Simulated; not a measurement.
# Zr2Pd6Si6, PBE: a self-consistent calculation at fixed positions

Program: an electronic-structure code (development build), plane waves with its own PAW datasets. The cell is strained, with displaced atoms. It was generated, and needn't be a real material.

## Input

Lengths are in Å, energies in eV and positions fractional. Keys for the starting density, mixing and convergence are left out.

```yaml
crystal:
  lattice:
    - [3.816508, 0.012864, -0.039219]
    - [1.88202, -7.703056, -0.1035]
    - [0.072406, -0.075944, -6.734501]
  atoms:
    - { symbol: Zr, position: [0.0036, 0.994015, 0.767913] }
    - { symbol: Zr, position: [0.98267, 0.026152, 0.286499] }
    - { symbol: Pd, position: [0.168958, 0.65231, 0.446087] }
    - { symbol: Pd, position: [0.843592, 0.320532, 0.942699] }
    - { symbol: Pd, position: [0.815136, 0.353667, 0.556218] }
    - { symbol: Pd, position: [0.144988, 0.639652, 0.045838] }
    - { symbol: Pd, position: [0.629893, 0.688355, 0.753604] }
    - { symbol: Pd, position: [0.33318, 0.33636, 0.259322] }
    - { symbol: Si, position: [0.456356, 0.158138, 0.991567] }
    - { symbol: Si, position: [0.531725, 0.854055, 0.441777] }
    - { symbol: Si, position: [0.511272, 0.875847, 0.048222] }
    - { symbol: Si, position: [0.435417, 0.147683, 0.52555] }
    - { symbol: Si, position: [0.245141, 0.498229, 0.761593] }
    - { symbol: Si, position: [0.773991, 0.526158, 0.223816] }
kpoints:
  mp_grid: { grid: [5, 3, 3], shift: [0.0, 0.5, 0.5] }
magnetization:
  spin_polarized: false
scf:
  occupations: { method: fermi_dirac }
  lower_state_search: "off"
hamiltonian:
  pseudopotentials: { kind: paw }
  xc: pbe
basis:
  ecutwfc: 420
```

## Result

- Free energy: -54026.8799 eV per cell, -3859.0628 eV per atom (its zero depends on the PAW datasets)
- Energy extrapolated to zero smearing: -54026.8124 eV per cell
- Valence electrons: 156
- k-points at the start of the run: 23
- Spin: not polarised

Electrons near each atom are the smooth valence density's integral over a sphere (radii in Å: Zr 1.40, Pd 1.40, Si 1.40). The spheres may overlap, only waves up to 11 Å⁻¹ are summed, and the values aren't ionic charges.

| Atom | Electrons |
|---|---|
| Zr 1 | 10.18 |
| Zr 2 | 10.41 |
| Pd 3 | 17.66 |
| Pd 4 | 17.81 |
| Pd 5 | 17.60 |
| Pd 6 | 17.84 |
| Pd 7 | 17.70 |
| Pd 8 | 17.89 |
| Si 9 | 4.26 |
| Si 10 | 3.98 |
| Si 11 | 3.81 |
| Si 12 | 3.98 |
| Si 13 | 3.96 |
| Si 14 | 4.02 |

Long-wave Fourier components of the smooth valence density, as its integral over the cell times exp(-iG·r), in electrons:

| h k l | d, Å | Re | Im |
|---|---|---|---|
| 0 1 0 | 7.708 | -29.9 | -2.05 |
| 0 0 1 | 6.732 | -0.77 | 0.23 |
| 0 1 1 | 5.127 | -9.95 | 0.89 |
| 0 1 -1 | 5.015 | 10.6 | -2.52 |
| 0 2 0 | 3.854 | -18.8 | -2.35 |
| 1 0 0 | 3.710 | 19.9 | -0.79 |
| 1 1 0 | 3.698 | 18.7 | 1.02 |
| 0 2 1 | 3.377 | 0.51 | -7.80 |
| 0 0 2 | 3.366 | 4.21 | 7.35 |
| 0 2 -1 | 3.313 | -5.64 | 1.27 |
| 1 1 1 | 3.277 | 30.3 | 4.16 |
| 1 0 1 | 3.271 | -27.3 | -1.24 |
| 1 0 -1 | 3.229 | 32.6 | 2.39 |
| 1 1 -1 | 3.206 | -35.4 | -2.88 |

This state isn't known to be the ground state.
